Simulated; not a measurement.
# C6H6Y2, revPBE: a self-consistent calculation at fixed positions

Program: an electronic-structure code (development build), plane waves with its own PAW datasets. The cell is a known structure type with other elements put in, at an estimated volume. It was generated, and needn't be a real material.

## Input

Lengths are in Å, energies in eV and positions fractional. Keys for the starting density, mixing and convergence are left out.

```yaml
crystal:
  lattice:
    - [6.232858, 0.0, 0.0]
    - [-3.116429, 5.397818, 0.0]
    - [0.0, 0.0, 3.52807]
  atoms:
    - { symbol: C, position: [0.3958, 0.3116, 0.25] }
    - { symbol: C, position: [0.0842, 0.3958, 0.75] }
    - { symbol: C, position: [0.6884, 0.0842, 0.25] }
    - { symbol: C, position: [0.6042, 0.6884, 0.75] }
    - { symbol: C, position: [0.9158, 0.6042, 0.25] }
    - { symbol: C, position: [0.3116, 0.9158, 0.75] }
    - { symbol: H, position: [0.258456, 0.143656, 0.25] }
    - { symbol: H, position: [0.1148, 0.258456, 0.75] }
    - { symbol: H, position: [0.856344, 0.1148, 0.25] }
    - { symbol: H, position: [0.741544, 0.856344, 0.75] }
    - { symbol: H, position: [0.8852, 0.741544, 0.25] }
    - { symbol: H, position: [0.143656, 0.8852, 0.75] }
    - { symbol: "Y", position: [0.33333, 0.66667, 0.25] }
    - { symbol: "Y", position: [0.66666, 0.33333, 0.75] }
kpoints:
  mp_grid: { grid: [4, 4, 5], shift: [0.0, 0.0, 0.0] }
magnetization:
  spin_polarized: false
scf:
  occupations: { method: fermi_dirac }
  lower_state_search: "off"
hamiltonian:
  pseudopotentials: { kind: paw }
  xc: revpbe
basis:
  ecutwfc: 420
```

## Result

- Free energy: -9292.6115 eV per cell, -663.7580 eV per atom (its zero depends on the PAW datasets)
- Energy extrapolated to zero smearing: -9292.4819 eV per cell
- Valence electrons: 52
- k-points at the start of the run: 12
- Spin: not polarised

Electrons near each atom are the smooth valence density's integral over a sphere (radii in Å: C 1.06, H 0.66, Y 1.40). The spheres may overlap, only waves up to 11 Å⁻¹ are summed, and the values aren't ionic charges.

| Atom | Electrons |
|---|---|
| C 1 | 3.84 |
| C 2 | 3.84 |
| C 3 | 3.84 |
| C 4 | 3.84 |
| C 5 | 3.84 |
| C 6 | 3.84 |
| H 7 | 1.05 |
| H 8 | 1.05 |
| H 9 | 1.05 |
| H 10 | 1.05 |
| H 11 | 1.05 |
| H 12 | 1.05 |
| Y 13 | 9.35 |
| Y 14 | 9.35 |

Long-wave Fourier components of the smooth valence density, as its integral over the cell times exp(-iG·r), in electrons:

| h k l | d, Å | Re | Im |
|---|---|---|---|
| 0 1 0 | 5.398 | -8.39 | 0.00 |
| 1 0 0 | 5.398 | -8.39 | 0.00 |
| 1 -1 0 | 5.398 | -8.39 | 0.00 |
| 1 1 0 | 3.116 | 4.98 | 0.00 |
| 1 -2 0 | 3.116 | 4.98 | 0.00 |
| 2 -1 0 | 3.116 | 4.98 | 0.00 |
| 0 1 1 | 2.953 | 4.62 | 0.00 |
| 0 1 -1 | 2.953 | -4.62 | 0.00 |
| 1 0 1 | 2.953 | -4.62 | 0.00 |
| 1 0 -1 | 2.953 | 4.62 | 0.00 |
| 1 -1 1 | 2.953 | 4.62 | 0.00 |
| 1 -1 -1 | 2.953 | -4.62 | 0.00 |
| 0 2 0 | 2.699 | -5.65 | 0.00 |
| 2 0 0 | 2.699 | -5.65 | 0.00 |

This state isn't known to be the ground state.
